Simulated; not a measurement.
# ReO6MgSr2, a composed functional: a self-consistent calculation at fixed positions

Program: an electronic-structure code (development build), plane waves with its own PAW datasets. The cell is disordered. It was generated, and needn't be a real material.

## Input

Lengths are in Å, energies in eV and positions fractional. Keys for the starting density, mixing and convergence are left out.

```yaml
crystal:
  lattice:
    - [5.523158, 0.445436, 0.318607]
    - [-1.210825, 5.314244, -0.029785]
    - [0.692601, -0.716829, 4.493713]
  atoms:
    - { symbol: Re, position: [0.239125, 0.075387, 0.413077] }
    - { symbol: O, position: [0.021023, 0.247167, 0.829647] }
    - { symbol: O, position: [0.725125, 0.584251, 0.834127] }
    - { symbol: O, position: [0.136354, 0.009983, 0.902581] }
    - { symbol: O, position: [0.765478, 0.786702, 0.626059] }
    - { symbol: Mg, position: [0.887167, 0.781972, 0.176389] }
    - { symbol: O, position: [0.863902, 0.444832, 0.499062] }
    - { symbol: O, position: [0.181598, 0.607874, 0.257483] }
    - { symbol: Sr, position: [0.312862, 0.608005, 0.722548] }
    - { symbol: Sr, position: [0.580785, 0.163423, 0.861518] }
kpoints:
  mp_grid: { grid: [4, 4, 4], shift: [0.0, 0.5, 0.0] }
magnetization:
  spin_polarized: false
scf:
  occupations: { method: fermi_dirac, width: 0.0108 }
  lower_state_search: "off"
hamiltonian:
  pseudopotentials: { kind: paw }
  xc: { exchange: r2scan, correlation: pbe }
basis:
  ecutwfc: 500
```

## Result

- Free energy: -23312.3097 eV per cell, -2331.2310 eV per atom (its zero depends on the PAW datasets)
- Energy extrapolated to zero smearing: -23312.3079 eV per cell
- Valence electrons: 81
- k-points at the start of the run: 32
- Spin: not polarised

Electrons near each atom are the smooth valence density's integral over a sphere (radii in Å: Re 1.40, O 0.95, Mg 1.40, Sr 1.40). The spheres may overlap, only waves up to 11 Å⁻¹ are summed, and the values aren't ionic charges.

| Atom | Electrons |
|---|---|
| Re 1 | 13.43 |
| O 2 | 5.58 |
| O 3 | 5.69 |
| O 4 | 5.64 |
| O 5 | 5.67 |
| Mg 6 | 9.43 |
| O 7 | 5.45 |
| O 8 | 5.58 |
| Sr 9 | 8.27 |
| Sr 10 | 8.31 |

Long-wave Fourier components of the smooth valence density, as its integral over the cell times exp(-iG·r), in electrons:

| h k l | d, Å | Re | Im |
|---|---|---|---|
| 1 0 0 | 5.412 | 12.5 | -4.85 |
| 0 1 0 | 5.318 | 3.24 | 5.02 |
| 0 0 1 | 4.452 | -2.75 | 8.89 |
| 1 -1 0 | 4.022 | 7.74 | -12.9 |
| 1 0 1 | 3.769 | -7.04 | -2.46 |
| 0 1 -1 | 3.736 | -5.08 | 4.32 |
| 1 1 0 | 3.600 | -7.15 | -4.93 |
| 1 -1 1 | 3.452 | -7.49 | 1.57 |
| 1 0 -1 | 3.182 | 6.88 | 11.6 |
| 0 1 1 | 3.163 | 7.99 | -3.01 |
| 1 1 1 | 2.799 | 14.2 | 11.1 |
| 1 1 -1 | 2.799 | -2.78 | 3.12 |
| 2 0 0 | 2.706 | -14.3 | 0.55 |
| 1 -1 -1 | 2.667 | 9.14 | 0.63 |

This state isn't known to be the ground state.
